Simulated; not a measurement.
# CuZn, a composed functional: a self-consistent calculation at fixed positions

Program: an electronic-structure code (development build), plane waves with its own PAW datasets. The cell is a crystal's, with a point defect. It was generated, and needn't be a real material.

## Input

Lengths are in Å, energies in eV and positions fractional. Keys for the starting density, mixing and convergence are left out.

```yaml
crystal:
  lattice:
    - [3.038805, 0.050551, -0.000637]
    - [0.050551, 2.925133, 0.031037]
    - [-0.000637, 0.031037, 2.927253]
  atoms:
    - { symbol: Cu, position: [0.002413, 0.985325, 0.974765] }
    - { symbol: Zn, position: [0.536255, 0.548163, 0.467151] }
kpoints:
  mp_grid: { grid: [6, 6, 6], shift: [0.0, 0.5, 0.0] }
magnetization:
  spin_polarized: false
scf:
  occupations: { method: fermi_dirac, width: 0.1231 }
  lower_state_search: "off"
hamiltonian:
  pseudopotentials: { kind: paw }
  xc: { exchange: slater, correlation: pbe }
basis:
  ecutwfc: 420
```

## Result

- Free energy: -9737.2296 eV per cell, -4868.6148 eV per atom (its zero depends on the PAW datasets)
- Energy extrapolated to zero smearing: -9737.2150 eV per cell
- Valence electrons: 31
- k-points at the start of the run: 108
- Spin: not polarised

Electrons near each atom are the smooth valence density's integral over a sphere (radii in Å: Cu 1.40, Zn 1.40). The spheres may overlap, only waves up to 11 Å⁻¹ are summed, and the values aren't ionic charges.

| Atom | Electrons |
|---|---|
| Cu 1 | 18.70 |
| Zn 2 | 11.53 |

Long-wave Fourier components of the smooth valence density, as its integral over the cell times exp(-iG·r), in electrons:

| h k l | d, Å | Re | Im |
|---|---|---|---|
| 1 0 0 | 3.038 | 6.36 | 1.70 |
| 0 0 1 | 2.927 | 6.07 | 0.56 |
| 0 1 0 | 2.923 | 6.38 | 3.82 |
| 1 1 0 | 2.143 | 17.6 | -2.46 |
| 1 0 -1 | 2.109 | 17.6 | -4.81 |
| 1 0 1 | 2.107 | 18.2 | 1.54 |
| 0 1 1 | 2.091 | 17.8 | 2.27 |
| 1 -1 0 | 2.071 | 18.0 | -0.76 |
| 0 1 -1 | 2.047 | 17.1 | -3.90 |
| 1 1 1 | 1.741 | 4.45 | 4.14 |
| 1 1 -1 | 1.717 | 5.77 | 2.92 |
| 1 -1 -1 | 1.704 | 4.04 | -1.86 |
| 1 -1 1 | 1.679 | 4.47 | -1.01 |
| 2 0 0 | 1.519 | 13.1 | -2.41 |

This state isn't known to be the ground state.
